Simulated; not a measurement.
# Rh3, a composed functional: a self-consistent calculation at fixed positions

Program: an electronic-structure code (development build), plane waves with its own PAW datasets. The cell is a crystal's, with a point defect. It was generated, and needn't be a real material.

## Input

Lengths are in Å, energies in eV and positions fractional. Keys for the starting density, mixing and convergence are left out.

```yaml
crystal:
  lattice:
    - [3.923438, -0.016858, 0.066768]
    - [-0.016858, 3.931864, -0.042103]
    - [0.066768, -0.042103, 3.941835]
  atoms:
    - { symbol: Rh, position: [0.951897, 0.514681, 0.486989], spin: -1.0 }
    - { symbol: Rh, position: [0.520192, 0.99763, 0.453513], spin: -1.0 }
    - { symbol: Rh, position: [0.470205, 0.511239, 0.000355], spin: 1.0 }
kpoints:
  mp_grid: { grid: [5, 5, 5], shift: [0, 0, 0] }
magnetization:
  spin_polarized: true
scf:
  occupations: { method: fermi_dirac, width: 0.0202 }
hamiltonian:
  pseudopotentials: { kind: paw }
  xc: { preset: r2scan0, exx: 0.101 }
basis:
  ecutwfc: 500
```

## Result

- Free energy: -19240.6428 eV per cell, -6413.5476 eV per atom (its zero depends on the PAW datasets)
- Energy extrapolated to zero smearing: -19240.6427 eV per cell
- Valence electrons: 51
- k-points at the start of the run: 63
- Spin: collinear
- Total spin moment of the cell: about -5.0 μB

Electrons near each atom are the smooth valence density's integral over a sphere (radii in Å: Rh 1.40). The spheres may overlap, only waves up to 11 Å⁻¹ are summed, and the values aren't ionic charges. The spin moments are the program's own, from other spheres that don't overlap.

| Atom | Electrons | Spin moment, μB |
|---|---|---|
| Rh 1 | 16.01 | -1.66 |
| Rh 2 | 16.02 | -1.65 |
| Rh 3 | 15.98 | -1.67 |

Long-wave Fourier components of the smooth valence density, as its integral over the cell times exp(-iG·r), in electrons:

| h k l | d, Å | Re | Im |
|---|---|---|---|
| 0 0 1 | 3.939 | -12.1 | -4.78 |
| 0 1 0 | 3.931 | -12.6 | 2.28 |
| 1 0 0 | 3.922 | -13.0 | 3.08 |
| 1 0 1 | 2.828 | -9.25 | -3.98 |
| 0 1 -1 | 2.813 | -9.73 | 1.66 |
| 1 -1 0 | 2.788 | -9.41 | 0.11 |
| 1 1 0 | 2.765 | -9.61 | 0.16 |
| 0 1 1 | 2.754 | -9.35 | -2.36 |
| 1 0 -1 | 2.733 | -10.2 | -8.04 |
| 1 -1 1 | 2.319 | 23.3 | 7.06 |
| 1 1 1 | 2.273 | 23.5 | 4.63 |
| 1 1 -1 | 2.254 | 22.9 | -1.17 |
| 1 -1 -1 | 2.235 | 22.0 | 1.11 |
| 0 0 2 | 1.970 | 18.4 | 4.61 |

This state isn't known to be the ground state.
